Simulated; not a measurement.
# Pt2ZnCdAl, r2SCAN: a self-consistent calculation at fixed positions

Program: an electronic-structure code (development build), plane waves with its own PAW datasets. The cell is a crystal's, with a point defect. It was generated, and needn't be a real material.

## Input

Lengths are in Å, energies in eV and positions fractional. Keys for the starting density, mixing and convergence are left out.

```yaml
crystal:
  lattice:
    - [3.132031, 0.069991, -0.016691]
    - [0.069991, 3.1718, -0.011806]
    - [-0.041671, -0.029474, 7.800931]
  atoms:
    - { symbol: Pt, position: [0.536464, 0.454877, 0.217043] }
    - { symbol: Pt, position: [0.412172, 0.49861, 0.770434] }
    - { symbol: Zn, position: [0.017655, 0.996434, 0.971891] }
    - { symbol: Cd, position: [0.027926, 0.99551, 0.530693] }
    - { symbol: Al, position: [0.995806, 0.886937, 0.259936] }
kpoints:
  mp_grid: { grid: [6, 6, 3], shift: [0.5, 0.5, 0.5] }
magnetization:
  spin_polarized: false
scf:
  occupations: { method: fermi_dirac }
  lower_state_search: "off"
hamiltonian:
  pseudopotentials: { kind: paw }
  xc: r2scan
basis:
  ecutwfc: 500
```

## Result

- Free energy: -37205.4161 eV per cell, -7441.0832 eV per atom (its zero depends on the PAW datasets)
- Energy extrapolated to zero smearing: -37205.3805 eV per cell
- Valence electrons: 71
- k-points at the start of the run: 54
- Spin: not polarised

Electrons near each atom are the smooth valence density's integral over a sphere (radii in Å: Pt 1.40, Zn 1.40, Cd 1.40, Al 1.40). The spheres may overlap, only waves up to 11 Å⁻¹ are summed, and the values aren't ionic charges.

| Atom | Electrons |
|---|---|
| Pt 1 | 17.63 |
| Pt 2 | 16.98 |
| Zn 3 | 11.46 |
| Cd 4 | 18.99 |
| Al 5 | 4.30 |

Long-wave Fourier components of the smooth valence density, as its integral over the cell times exp(-iG·r), in electrons:

| h k l | d, Å | Re | Im |
|---|---|---|---|
| 0 0 1 | 7.800 | -1.85 | 3.42 |
| 0 0 2 | 3.900 | -2.80 | -4.30 |
| 0 1 0 | 3.169 | 0.58 | -2.19 |
| 1 0 0 | 3.130 | 2.13 | -6.72 |
| 0 1 -1 | 2.944 | -5.74 | -3.93 |
| 0 1 1 | 2.929 | -10.8 | 2.27 |
| 1 0 -1 | 2.915 | -16.5 | -3.50 |
| 1 0 1 | 2.894 | 0.68 | 5.75 |
| 0 0 3 | 2.600 | -12.3 | 9.64 |
| 0 1 -2 | 2.468 | 34.7 | 3.20 |
| 1 0 -2 | 2.453 | 30.7 | 0.06 |
| 0 1 2 | 2.451 | 32.7 | 2.08 |
| 1 0 2 | 2.429 | 33.4 | -0.22 |
| 1 1 0 | 2.278 | 32.1 | 2.43 |

This state isn't known to be the ground state.
